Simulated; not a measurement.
# Ag2Sb2Ba2, PBEsol: a self-consistent calculation at fixed positions

Program: an electronic-structure code (development build), plane waves with its own PAW datasets. The cell matches entry 1509224 of the Crystallography Open Database, at 1.023 times its volume per atom.

## Input

Lengths are in Å, energies in eV and positions fractional. Keys for the starting density, mixing and convergence are left out.

```yaml
crystal:
  lattice:
    - [2.437209, 4.221365, 0.0]
    - [-2.437209, 4.221365, 0.0]
    - [0.0, 0.0, 9.247993]
  atoms:
    - { symbol: Ag, position: [0.0, 0.0, 0.0] }
    - { symbol: Ag, position: [0.0, 0.0, 0.5] }
    - { symbol: Sb, position: [0.3333, 0.3334, 0.75] }
    - { symbol: Sb, position: [0.6666, 0.6667, 0.25] }
    - { symbol: Ba, position: [0.3333, 0.3334, 0.25] }
    - { symbol: Ba, position: [0.6666, 0.6667, 0.75] }
kpoints:
  mp_grid: { grid: [4, 4, 2], shift: [0.0, 0.0, 0.5] }
magnetization:
  spin_polarized: false
scf:
  occupations: { method: fermi_dirac }
  lower_state_search: "off"
hamiltonian:
  pseudopotentials: { kind: paw }
  xc: pbesol
basis:
  ecutwfc: 420
```

## Result

- Free energy: -39583.0475 eV per cell, -6597.1746 eV per atom (its zero depends on the PAW datasets)
- Energy extrapolated to zero smearing: -39582.9825 eV per cell
- Valence electrons: 88
- k-points at the start of the run: 7
- Spin: not polarised

Electrons near each atom are the smooth valence density's integral over a sphere (radii in Å: Ag 1.40, Sb 1.40, Ba 1.40). The spheres may overlap, only waves up to 11 Å⁻¹ are summed, and the values aren't ionic charges.

| Atom | Electrons |
|---|---|
| Ag 1 | 17.87 |
| Ag 2 | 17.87 |
| Sb 3 | 13.29 |
| Sb 4 | 13.29 |
| Ba 5 | 7.60 |
| Ba 6 | 7.60 |

Long-wave Fourier components of the smooth valence density, as its integral over the cell times exp(-iG·r), in electrons:

| h k l | d, Å | Re | Im |
|---|---|---|---|
| 0 0 2 | 4.624 | -4.18 | 0.00 |
| 0 1 0 | 4.221 | 13.9 | 0.01 |
| 1 0 0 | 4.221 | 13.9 | -0.01 |
| 1 1 0 | 4.221 | 13.9 | 0.00 |
| 0 1 1 | 3.840 | 9.86 | 0.00 |
| 0 1 -1 | 3.840 | -9.86 | 0.00 |
| 1 0 1 | 3.840 | 9.86 | 0.00 |
| 1 0 -1 | 3.840 | -9.86 | 0.00 |
| 1 1 1 | 3.840 | -9.86 | 0.00 |
| 1 1 -1 | 3.840 | 9.86 | 0.00 |
| 0 1 2 | 3.118 | 38.8 | 0.00 |
| 0 1 -2 | 3.118 | 38.8 | 0.00 |
| 1 0 2 | 3.118 | 38.8 | 0.00 |
| 1 0 -2 | 3.118 | 38.8 | 0.00 |

This state isn't known to be the ground state.
